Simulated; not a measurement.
# B2Sn5Rh6, a composed functional: a self-consistent calculation at fixed positions

Program: an electronic-structure code (development build), plane waves with its own PAW datasets. The cell is a slab in vacuum. It was generated, and needn't be a real material.

## Input

Lengths are in Å, energies in eV and positions fractional. Keys for the starting density, mixing and convergence are left out.

```yaml
crystal:
  lattice:
    - [5.631892, 0.0, 0.0]
    - [-0.056029, -6.813343, 0.0]
    - [0.0, 0.0, 21.47069244]
  atoms:
    - { symbol: B, position: [0.44203, 0.406469, 0.60211376] }
    - { symbol: Sn, position: [0.950202, 0.001974, 0.60162678] }
    - { symbol: Sn, position: [0.969486, 0.616998, 0.48887957] }
    - { symbol: Sn, position: [0.97256, 0.1292, 0.43630278] }
    - { symbol: B, position: [0.950496, 0.400385, 0.60411151] }
    - { symbol: Sn, position: [0.498474, 0.429225, 0.41638454] }
    - { symbol: Sn, position: [0.473381, 0.914111, 0.51182693] }
    - { symbol: Rh, position: [0.244897, 0.802739, 0.39588849] }
    - { symbol: Rh, position: [0.699824, 0.289432, 0.53061855] }
    - { symbol: Rh, position: [0.206691, 0.662297, 0.60361002] }
    - { symbol: Rh, position: [0.735832, 0.807046, 0.39771782] }
    - { symbol: Rh, position: [0.223, 0.285908, 0.53119132] }
    - { symbol: Rh, position: [0.698954, 0.667636, 0.60156748] }
kpoints:
  mp_grid: { grid: [3, 3, 1], shift: [0.5, 0.0, 0.0] }
magnetization:
  spin_polarized: false
scf:
  occupations: { method: fermi_dirac, width: 0.0121 }
  lower_state_search: "off"
hamiltonian:
  pseudopotentials: { kind: paw }
  xc: { exchange: rpw86, correlation: lyp }
efield:
  axis: 3
  dipole_correction: true
basis:
  ecutwfc: 420
```

## Result

- Free energy: -69327.4826 eV per cell, -5332.8833 eV per atom (its zero depends on the PAW datasets)
- Energy extrapolated to zero smearing: -69327.4801 eV per cell
- Valence electrons: 178
- k-points at the start of the run: 5
- Spin: not polarised

Electrons near each atom are the smooth valence density's integral over a sphere (radii in Å: B 1.15, Sn 1.40, Rh 1.40). The spheres may overlap, only waves up to 11 Å⁻¹ are summed, and the values aren't ionic charges.

| Atom | Electrons |
|---|---|
| B 1 | 2.62 |
| Sn 2 | 12.22 |
| Sn 3 | 12.28 |
| Sn 4 | 12.27 |
| B 5 | 2.52 |
| Sn 6 | 12.11 |
| Sn 7 | 12.19 |
| Rh 8 | 16.02 |
| Rh 9 | 16.38 |
| Rh 10 | 16.21 |
| Rh 11 | 16.10 |
| Rh 12 | 16.39 |
| Rh 13 | 16.20 |

Long-wave Fourier components of the smooth valence density, as its integral over the cell times exp(-iG·r), in electrons:

| h k l | d, Å | Re | Im |
|---|---|---|---|
| 0 0 1 | 21.471 | -155 | 5.95 |
| 0 0 2 | 10.735 | 95.5 | -9.47 |
| 0 0 3 | 7.157 | -26.2 | 9.84 |
| 0 1 0 | 6.813 | -5.64 | 23.0 |
| 0 1 1 | 6.494 | 8.30 | -22.8 |
| 0 1 -1 | 6.494 | 1.98 | -5.54 |
| 0 1 2 | 5.753 | -9.62 | 5.87 |
| 0 1 -2 | 5.753 | 1.96 | -20.9 |
| 1 0 0 | 5.632 | 7.23 | 4.84 |
| 1 0 1 | 5.447 | -6.70 | 1.75 |
| 1 0 -1 | 5.447 | -5.14 | -10.2 |
| 0 0 4 | 5.368 | -26.2 | -8.37 |
| 1 0 2 | 4.987 | 3.54 | -5.56 |
| 1 0 -2 | 4.987 | 1.76 | 10.8 |

This state isn't known to be the ground state.
